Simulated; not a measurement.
# B, a composed functional: a self-consistent calculation at fixed positions

Program: an electronic-structure code (development build), plane waves with its own PAW datasets. The system is an isolated atom, molecule or cluster in a periodic box.

## Input

Lengths are in Å, energies in eV and positions fractional. Keys for the starting density, mixing and convergence are left out.

```yaml
crystal:
  lattice:
    - [8.647388, 0.0, 0.0]
    - [0.0, 8.72061, 0.0]
    - [0.0, 0.0, 9.001984]
  atoms:
    - { symbol: B, position: [0.9495, 0.264932, 0.215121] }
kpoints:
  mp_grid: { grid: [1, 1, 1], shift: [0.0, 0.0, 0.0] }
magnetization:
  spin_polarized: false
scf:
  occupations: { method: fermi_dirac, width: 0.0843 }
  lower_state_search: "off"
hamiltonian:
  pseudopotentials: { kind: paw }
  xc: { exchange: { slater: 0.41, pbe: 0.59 }, correlation: pbe }
basis:
  ecutwfc: 420
```

## Result

- Free energy: -144.6364 eV per cell, -144.6364 eV per atom (its zero depends on the PAW datasets)
- Energy extrapolated to zero smearing: -144.5224 eV per cell
- Valence electrons: 3
- k-points at the start of the run: 1
- Spin: not polarised

Electrons near each atom are the smooth valence density's integral over a sphere (radii in Å: B 1.15). The spheres may overlap, only waves up to 11 Å⁻¹ are summed, and the values aren't ionic charges.

| Atom | Electrons |
|---|---|
| B 1 | 1.87 |

Long-wave Fourier components of the smooth valence density, as its integral over the cell times exp(-iG·r), in electrons:

| h k l | d, Å | Re | Im |
|---|---|---|---|
| 0 0 1 | 9.002 | 0.58 | -2.60 |
| 0 1 0 | 8.721 | -0.25 | -2.63 |
| 1 0 0 | 8.647 | 2.51 | 0.82 |
| 0 1 1 | 6.263 | -2.34 | -0.29 |
| 0 1 -1 | 6.263 | 2.24 | -0.72 |
| 1 0 1 | 6.236 | 1.20 | -2.02 |
| 1 0 -1 | 6.236 | -0.23 | 2.34 |
| 1 1 0 | 6.140 | 0.52 | -2.28 |
| 1 -1 0 | 6.140 | -0.93 | 2.14 |
| 1 1 1 | 5.073 | -1.89 | -0.90 |
| 1 1 -1 | 5.073 | 2.09 | 0.01 |
| 1 -1 1 | 5.073 | 1.69 | 1.23 |
| 1 -1 -1 | 5.073 | -2.05 | -0.40 |
| 0 0 2 | 4.501 | -1.72 | -0.81 |

This state isn't known to be the ground state.
